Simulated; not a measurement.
# Sc4Si8Rh4, PBEsol: a self-consistent calculation at fixed positions

Program: an electronic-structure code (development build), plane waves with its own PAW datasets. The cell is disordered. It was generated, and needn't be a real material.

## Input

Lengths are in Å, energies in eV and positions fractional. Keys for the starting density, mixing and convergence are left out.

```yaml
crystal:
  lattice:
    - [7.604547, -1.172937, -1.157472]
    - [1.211817, 5.375431, 1.256743]
    - [0.895255, 0.803108, 6.498667]
  atoms:
    - { symbol: Sc, position: [0.707647, 0.909862, 0.367623] }
    - { symbol: Sc, position: [0.15627, 0.148989, 0.906969] }
    - { symbol: Sc, position: [0.752482, 0.352843, 0.632043] }
    - { symbol: Sc, position: [0.081495, 0.01555, 0.390091] }
    - { symbol: Si, position: [0.087098, 0.676344, 0.086497] }
    - { symbol: Si, position: [0.284963, 0.365263, 0.158475] }
    - { symbol: Si, position: [0.848919, 0.931511, 0.952958] }
    - { symbol: Si, position: [0.26648, 0.704204, 0.732533] }
    - { symbol: Rh, position: [0.459886, 0.046318, 0.721168] }
    - { symbol: Rh, position: [0.543632, 0.278173, 0.991762] }
    - { symbol: Rh, position: [0.257189, 0.45448, 0.493521] }
    - { symbol: Rh, position: [0.417783, 0.777972, 0.164459] }
    - { symbol: Si, position: [0.801664, 0.419148, 0.156162] }
    - { symbol: Si, position: [0.528726, 0.322763, 0.349464] }
    - { symbol: Si, position: [0.675836, 0.690069, 0.829111] }
    - { symbol: Si, position: [0.955229, 0.557014, 0.834968] }
kpoints:
  mp_grid: { grid: [3, 4, 3], shift: [0.5, 0.5, 0.5] }
magnetization:
  spin_polarized: false
scf:
  occupations: { method: fermi_dirac }
  lower_state_search: "off"
hamiltonian:
  pseudopotentials: { kind: paw }
  xc: pbesol
basis:
  ecutwfc: 420
```

## Result

- Free energy: -38773.9740 eV per cell, -2423.3734 eV per atom (its zero depends on the PAW datasets)
- Energy extrapolated to zero smearing: -38773.7856 eV per cell
- Valence electrons: 144
- k-points at the start of the run: 18
- Spin: not polarised

Electrons near each atom are the smooth valence density's integral over a sphere (radii in Å: Sc 1.40, Si 1.40, Rh 1.40). The spheres may overlap, only waves up to 11 Å⁻¹ are summed, and the values aren't ionic charges.

| Atom | Electrons |
|---|---|
| Sc 1 | 9.61 |
| Sc 2 | 9.82 |
| Sc 3 | 9.77 |
| Sc 4 | 9.51 |
| Si 5 | 3.91 |
| Si 6 | 4.05 |
| Si 7 | 3.62 |
| Si 8 | 3.35 |
| Rh 9 | 16.42 |
| Rh 10 | 16.47 |
| Rh 11 | 16.35 |
| Rh 12 | 16.23 |
| Si 13 | 3.61 |
| Si 14 | 3.95 |
| Si 15 | 3.92 |
| Si 16 | 3.85 |

Long-wave Fourier components of the smooth valence density, as its integral over the cell times exp(-iG·r), in electrons:

| h k l | d, Å | Re | Im |
|---|---|---|---|
| 1 0 0 | 7.768 | -30.1 | -14.8 |
| 0 0 1 | 6.151 | 2.48 | 1.38 |
| 0 1 0 | 5.260 | 7.97 | -15.0 |
| 0 1 1 | 4.998 | 24.1 | -0.25 |
| 1 0 -1 | 4.938 | -8.15 | 5.12 |
| 1 0 1 | 4.714 | -14.8 | 1.14 |
| 1 1 0 | 4.456 | -2.59 | 5.90 |
| 1 -1 0 | 4.261 | -6.39 | -0.72 |
| 1 1 1 | 4.217 | 3.32 | -23.1 |
| 1 -1 -1 | 4.189 | -24.9 | -7.06 |
| 2 0 0 | 3.884 | 0.16 | -4.36 |
| 0 1 -1 | 3.427 | -13.9 | -3.56 |
| 2 0 -1 | 3.357 | 24.6 | -1.28 |
| 2 0 1 | 3.216 | 24.4 | 0.39 |

This state isn't known to be the ground state.
